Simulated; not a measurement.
# Hf2V4, r2SCAN: a self-consistent calculation at fixed positions

Program: an electronic-structure code (development build), plane waves with its own PAW datasets. The cell is disordered. It was generated, and needn't be a real material.

## Input

Lengths are in Å, energies in eV and positions fractional. Keys for the starting density, mixing and convergence are left out.

```yaml
crystal:
  lattice:
    - [5.254789, -1.460436, 0.274875]
    - [-0.252289, 5.044861, -0.264875]
    - [0.194478, 0.106095, 4.150291]
  atoms:
    - { symbol: Hf, position: [0.384167, 0.75051, 0.152342] }
    - { symbol: Hf, position: [0.718869, 0.005197, 0.626985] }
    - { symbol: V, position: [0.254823, 0.253082, 0.759209] }
    - { symbol: V, position: [0.565156, 0.323186, 0.233172] }
    - { symbol: V, position: [0.919487, 0.81302, 0.098709] }
    - { symbol: V, position: [0.98023, 0.547022, 0.584997] }
kpoints:
  mp_grid: { grid: [4, 4, 4], shift: [0.0, 0.5, 0.5] }
magnetization:
  spin_polarized: false
scf:
  occupations: { method: fermi_dirac }
  lower_state_search: "off"
hamiltonian:
  pseudopotentials: { kind: paw }
  xc: r2scan
basis:
  ecutwfc: 500
```

## Result

- Free energy: -43129.1255 eV per cell, -7188.1876 eV per atom (its zero depends on the PAW datasets)
- Energy extrapolated to zero smearing: -43128.9816 eV per cell
- Valence electrons: 104
- k-points at the start of the run: 32
- Spin: not polarised

Electrons near each atom are the smooth valence density's integral over a sphere (radii in Å: Hf 1.40, V 1.40). The spheres may overlap, only waves up to 11 Å⁻¹ are summed, and the values aren't ionic charges.

| Atom | Electrons |
|---|---|
| Hf 1 | 24.27 |
| Hf 2 | 24.28 |
| V 3 | 12.05 |
| V 4 | 12.25 |
| V 5 | 12.42 |
| V 6 | 12.27 |

Long-wave Fourier components of the smooth valence density, as its integral over the cell times exp(-iG·r), in electrons:

| h k l | d, Å | Re | Im |
|---|---|---|---|
| 1 0 0 | 5.160 | -10.9 | 7.15 |
| 0 1 0 | 4.797 | 10.8 | 13.8 |
| 1 -1 0 | 4.246 | -9.26 | 15.0 |
| 0 0 1 | 4.140 | -1.36 | -2.84 |
| 1 0 1 | 3.370 | -16.4 | -0.70 |
| 0 1 -1 | 3.136 | -22.4 | 3.49 |
| 0 1 1 | 3.132 | 16.2 | 24.0 |
| 1 0 -1 | 3.105 | 1.15 | -32.5 |
| 1 -1 1 | 3.073 | -2.54 | 0.43 |
| 1 1 0 | 3.063 | -2.49 | 20.0 |
| 1 -1 -1 | 2.866 | 18.7 | -13.0 |
| 2 -1 0 | 2.648 | 4.55 | -13.8 |
| 2 0 0 | 2.580 | -3.83 | 12.6 |
| 1 1 1 | 2.522 | 0.75 | -37.6 |

This state isn't known to be the ground state.
